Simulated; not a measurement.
# S2KRe2, a composed functional: a self-consistent calculation at fixed positions

Program: an electronic-structure code (development build), plane waves with its own PAW datasets. The cell is a known structure type with other elements put in, at an estimated volume. It was generated, and needn't be a real material.

## Input

Lengths are in Å, energies in eV and positions fractional. Keys for the starting density, mixing and convergence are left out.

```yaml
crystal:
  lattice:
    - [0.0, 3.85780725, 0.0]
    - [3.85780725, 0.0, 0.0]
    - [1.92890313, 1.92890313, -6.5275398]
  atoms:
    - { symbol: S, position: [0.36, 0.36, 0.28] }
    - { symbol: S, position: [0.64, 0.64, 0.72] }
    - { symbol: K, position: [0.0, 0.0, 0.0] }
    - { symbol: Re, position: [0.75, 0.25, 0.5] }
    - { symbol: Re, position: [0.25, 0.75, 0.5] }
kpoints:
  mp_grid: { grid: [5, 5, 3], shift: [0.5, 0.5, 0.5] }
magnetization:
  spin_polarized: false
scf:
  occupations: { method: fermi_dirac, width: 0.0106 }
  lower_state_search: "off"
hamiltonian:
  pseudopotentials: { kind: paw }
  xc: { exchange: { rpw86: 0.4, slater: 0.6 }, correlation: pbe }
basis:
  ecutwfc: 420
```

## Result

- Free energy: -24643.8479 eV per cell, -4928.7696 eV per atom (its zero depends on the PAW datasets)
- Energy extrapolated to zero smearing: -24643.8472 eV per cell
- Valence electrons: 51
- k-points at the start of the run: 24
- Spin: not polarised

Electrons near each atom are the smooth valence density's integral over a sphere (radii in Å: S 1.32, K 1.40, Re 1.40). The spheres may overlap, only waves up to 11 Å⁻¹ are summed, and the values aren't ionic charges.

| Atom | Electrons |
|---|---|
| S 1 | 5.67 |
| S 2 | 5.67 |
| K 3 | 7.85 |
| Re 4 | 13.97 |
| Re 5 | 13.97 |

Long-wave Fourier components of the smooth valence density, as its integral over the cell times exp(-iG·r), in electrons:

| h k l | d, Å | Re | Im |
|---|---|---|---|
| 0 0 1 | 6.527 | -20.4 | 0.00 |
| 0 1 0 | 3.700 | 1.54 | 0.00 |
| 0 1 1 | 3.700 | 1.54 | 0.00 |
| 1 0 0 | 3.700 | 1.54 | 0.00 |
| 1 0 1 | 3.700 | 1.54 | 0.00 |
| 0 0 2 | 3.264 | 17.8 | 0.00 |
| 0 1 2 | 2.887 | 8.93 | 0.00 |
| 0 1 -1 | 2.887 | 8.93 | 0.00 |
| 1 0 2 | 2.887 | 8.93 | 0.00 |
| 1 0 -1 | 2.887 | 8.93 | 0.00 |
| 1 1 1 | 2.728 | -5.77 | 0.00 |
| 1 -1 0 | 2.728 | -5.77 | 0.00 |
| 1 1 2 | 2.517 | 16.8 | 0.00 |
| 1 1 0 | 2.517 | 16.8 | 0.00 |

This state isn't known to be the ground state.
